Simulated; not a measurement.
# Mo6Ag2Te6, r2SCAN: a self-consistent calculation at fixed positions

Program: an electronic-structure code (development build), plane waves with its own PAW datasets. The cell is a known structure type with other elements put in, at an estimated volume. It was generated, and needn't be a real material.

## Input

Lengths are in Å, energies in eV and positions fractional. Keys for the starting density, mixing and convergence are left out.

```yaml
crystal:
  lattice:
    - [9.400815, 0.0, 0.0]
    - [-4.700407, 8.141347, 0.0]
    - [0.0, 0.0, 4.569785]
  atoms:
    - { symbol: Mo, position: [0.176, 0.138, 0.25] }
    - { symbol: Mo, position: [0.038, 0.176, 0.75] }
    - { symbol: Mo, position: [0.862, 0.038, 0.25] }
    - { symbol: Mo, position: [0.824, 0.862, 0.75] }
    - { symbol: Mo, position: [0.962, 0.824, 0.25] }
    - { symbol: Mo, position: [0.138, 0.962, 0.75] }
    - { symbol: Ag, position: [0.6667, 0.3333, 0.25] }
    - { symbol: Ag, position: [0.3334, 0.6667, 0.75] }
    - { symbol: Te, position: [0.068, 0.369, 0.25] }
    - { symbol: Te, position: [0.699, 0.068, 0.75] }
    - { symbol: Te, position: [0.631, 0.699, 0.25] }
    - { symbol: Te, position: [0.932, 0.631, 0.75] }
    - { symbol: Te, position: [0.301, 0.932, 0.25] }
    - { symbol: Te, position: [0.369, 0.301, 0.75] }
kpoints:
  mp_grid: { grid: [3, 3, 4], shift: [0.0, 0.0, 0.0] }
magnetization:
  spin_polarized: false
scf:
  occupations: { method: fermi_dirac }
  lower_state_search: "off"
hamiltonian:
  pseudopotentials: { kind: paw }
  xc: r2scan
basis:
  ecutwfc: 500
```

## Result

- Free energy: -86983.9529 eV per cell, -6213.1395 eV per atom (its zero depends on the PAW datasets)
- Energy extrapolated to zero smearing: -86983.8882 eV per cell
- Valence electrons: 218
- k-points at the start of the run: 15
- Spin: not polarised

Electrons near each atom are the smooth valence density's integral over a sphere (radii in Å: Mo 1.40, Ag 1.40, Te 1.40). The spheres may overlap, only waves up to 11 Å⁻¹ are summed, and the values aren't ionic charges.

| Atom | Electrons |
|---|---|
| Mo 1 | 12.96 |
| Mo 2 | 12.96 |
| Mo 3 | 12.96 |
| Mo 4 | 12.96 |
| Mo 5 | 12.96 |
| Mo 6 | 12.96 |
| Ag 7 | 17.74 |
| Ag 8 | 17.74 |
| Te 9 | 14.24 |
| Te 10 | 14.24 |
| Te 11 | 14.24 |
| Te 12 | 14.24 |
| Te 13 | 14.24 |
| Te 14 | 14.24 |

Long-wave Fourier components of the smooth valence density, as its integral over the cell times exp(-iG·r), in electrons:

| h k l | d, Å | Re | Im |
|---|---|---|---|
| 0 1 0 | 8.141 | 32.6 | 0.00 |
| 1 0 0 | 8.141 | 32.6 | 0.01 |
| 1 -1 0 | 8.141 | 32.6 | 0.01 |
| 1 1 0 | 4.700 | 13.2 | -0.01 |
| 1 -2 0 | 4.700 | 13.2 | -0.01 |
| 2 -1 0 | 4.700 | 13.2 | -0.02 |
| 0 2 0 | 4.071 | -17.3 | 0.00 |
| 2 0 0 | 4.071 | -17.2 | 0.01 |
| 2 -2 0 | 4.071 | -17.2 | 0.01 |
| 0 1 1 | 3.985 | -13.2 | 0.00 |
| 0 1 -1 | 3.985 | 13.2 | 0.00 |
| 1 0 1 | 3.985 | 13.2 | -0.01 |
| 1 0 -1 | 3.985 | -13.2 | 0.01 |
| 1 -1 1 | 3.985 | -13.2 | 0.01 |

This state isn't known to be the ground state.
